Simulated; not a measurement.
# InBr2, PBE: a self-consistent calculation at fixed positions

Program: an electronic-structure code (development build), plane waves with its own PAW datasets. The cell is a known structure type with other elements put in, then strained and with its atoms displaced. It was generated, and needn't be a real material.

## Input

Lengths are in Å, energies in eV and positions fractional. Keys for the starting density, mixing and convergence are left out.

```yaml
crystal:
  lattice:
    - [4.11267, 0.05719, 0.109841]
    - [-2.006807, 3.454344, -0.00078]
    - [0.177988, 0.101302, 6.298097]
  atoms:
    - { symbol: In, position: [0.012343, 0.015428, 0.013736] }
    - { symbol: Br, position: [0.314157, 0.650493, 0.226474] }
    - { symbol: Br, position: [0.705067, 0.38182, 0.764555] }
kpoints:
  mp_grid: { grid: [5, 5, 3], shift: [0.5, 0.5, 0.5] }
magnetization:
  spin_polarized: false
scf:
  occupations: { method: methfessel_paxton, width: 0.1588 }
  lower_state_search: "off"
hamiltonian:
  pseudopotentials: { kind: paw }
  xc: pbe
basis:
  ecutwfc: 420
```

## Result

- Free energy: -11165.5189 eV per cell, -3721.8396 eV per atom (its zero depends on the PAW datasets)
- Energy extrapolated to zero smearing: -11165.5173 eV per cell
- Valence electrons: 27
- k-points at the start of the run: 38
- Spin: not polarised

Electrons near each atom are the smooth valence density's integral over a sphere (radii in Å: In 1.40, Br 1.40). The spheres may overlap, only waves up to 11 Å⁻¹ are summed, and the values aren't ionic charges.

| Atom | Electrons |
|---|---|
| In 1 | 11.44 |
| Br 2 | 6.14 |
| Br 3 | 6.09 |

Long-wave Fourier components of the smooth valence density, as the integral over the cell of the density times exp(-iG·r), in electrons:

| h k l | d, Å | Re | Im |
|---|---|---|---|
| 0 0 1 | 6.289 | 12.4 | -0.88 |
| 1 0 0 | 3.579 | 6.05 | -0.50 |
| 1 -1 0 | 3.496 | 4.97 | 0.02 |
| 0 1 0 | 3.481 | 3.60 | -0.33 |
| 1 0 1 | 3.199 | 1.60 | -1.09 |
| 0 0 2 | 3.144 | 1.80 | -1.69 |
| 1 -1 1 | 3.097 | 12.6 | -0.18 |
| 0 1 1 | 3.086 | 11.5 | -1.70 |
| 1 0 -1 | 3.030 | 12.8 | -0.38 |
| 1 -1 -1 | 3.017 | 2.17 | 0.73 |
| 0 1 -1 | 3.007 | 2.86 | 0.54 |
| 1 0 2 | 2.440 | 6.23 | -1.53 |
| 1 -1 2 | 2.375 | 8.14 | -0.72 |
| 0 1 2 | 2.369 | 8.43 | -1.73 |

This state isn't known to be the ground state.
